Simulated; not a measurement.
# As2EuMn2, a composed functional: a self-consistent calculation at fixed positions

Program: an electronic-structure code (development build), plane waves with its own PAW datasets. The cell is strained, with displaced atoms. It was generated, and needn't be a real material.

## Input

Lengths are in Å, energies in eV and positions fractional. Keys for the starting density, mixing and convergence are left out.

```yaml
crystal:
  lattice:
    - [2.082894, 3.694696, 0.017032]
    - [-2.048086, 3.6746, 0.091554]
    - [-0.125594, 0.105657, 7.239786]
  atoms:
    - { symbol: As, position: [0.327411, 0.316999, 0.250991] }
    - { symbol: As, position: [0.709917, 0.68271, 0.754119] }
    - { symbol: Eu, position: [0.95471, 0.026172, 0.03056] }
    - { symbol: Mn, position: [0.317423, 0.308405, 0.597089] }
    - { symbol: Mn, position: [0.643291, 0.653685, 0.399287] }
kpoints:
  mp_grid: { grid: [5, 5, 3], shift: [0.5, 0.0, 0.5] }
magnetization:
  spin_polarized: false
scf:
  occupations: { method: gaussian, width: 0.0504 }
  lower_state_search: "off"
hamiltonian:
  pseudopotentials: { kind: paw }
  xc: { exchange: slater, correlation: none }
basis:
  ecutwfc: 420
```

## Result

- Free energy: -25340.9012 eV per cell, -5068.1802 eV per atom (its zero depends on the PAW datasets)
- Energy extrapolated to zero smearing: -25340.8433 eV per cell
- Valence electrons: 77
- k-points at the start of the run: 38
- Spin: not polarised

Electrons near each atom are the smooth valence density's integral over a sphere (radii in Å: As 1.40, Eu 1.40, Mn 1.40). The spheres may overlap, only waves up to 11 Å⁻¹ are summed, and the values aren't ionic charges.

| Atom | Electrons |
|---|---|
| As 1 | 14.21 |
| As 2 | 14.08 |
| Eu 3 | 14.73 |
| Mn 4 | 14.28 |
| Mn 5 | 14.23 |

Long-wave Fourier components of the smooth valence density, as its integral over the cell times exp(-iG·r), in electrons:

| h k l | d, Å | Re | Im |
|---|---|---|---|
| 0 0 1 | 7.234 | -7.67 | -3.14 |
| 1 1 0 | 3.683 | -16.1 | 0.36 |
| 1 0 0 | 3.618 | -9.20 | 2.61 |
| 0 0 2 | 3.617 | -4.71 | -3.31 |
| 0 1 0 | 3.586 | -8.82 | -3.10 |
| 1 1 1 | 3.322 | 23.5 | -3.18 |
| 0 1 1 | 3.272 | 9.45 | -0.77 |
| 1 0 -1 | 3.257 | 27.0 | 2.54 |
| 1 1 -1 | 3.244 | 13.9 | 9.22 |
| 1 0 1 | 3.214 | 10.2 | 6.25 |
| 0 1 -1 | 3.156 | 25.8 | 0.26 |
| 1 1 2 | 2.620 | 32.7 | -0.92 |
| 0 1 2 | 2.606 | -4.15 | -7.21 |
| 1 0 -2 | 2.579 | 25.1 | 5.73 |

This state isn't known to be the ground state.
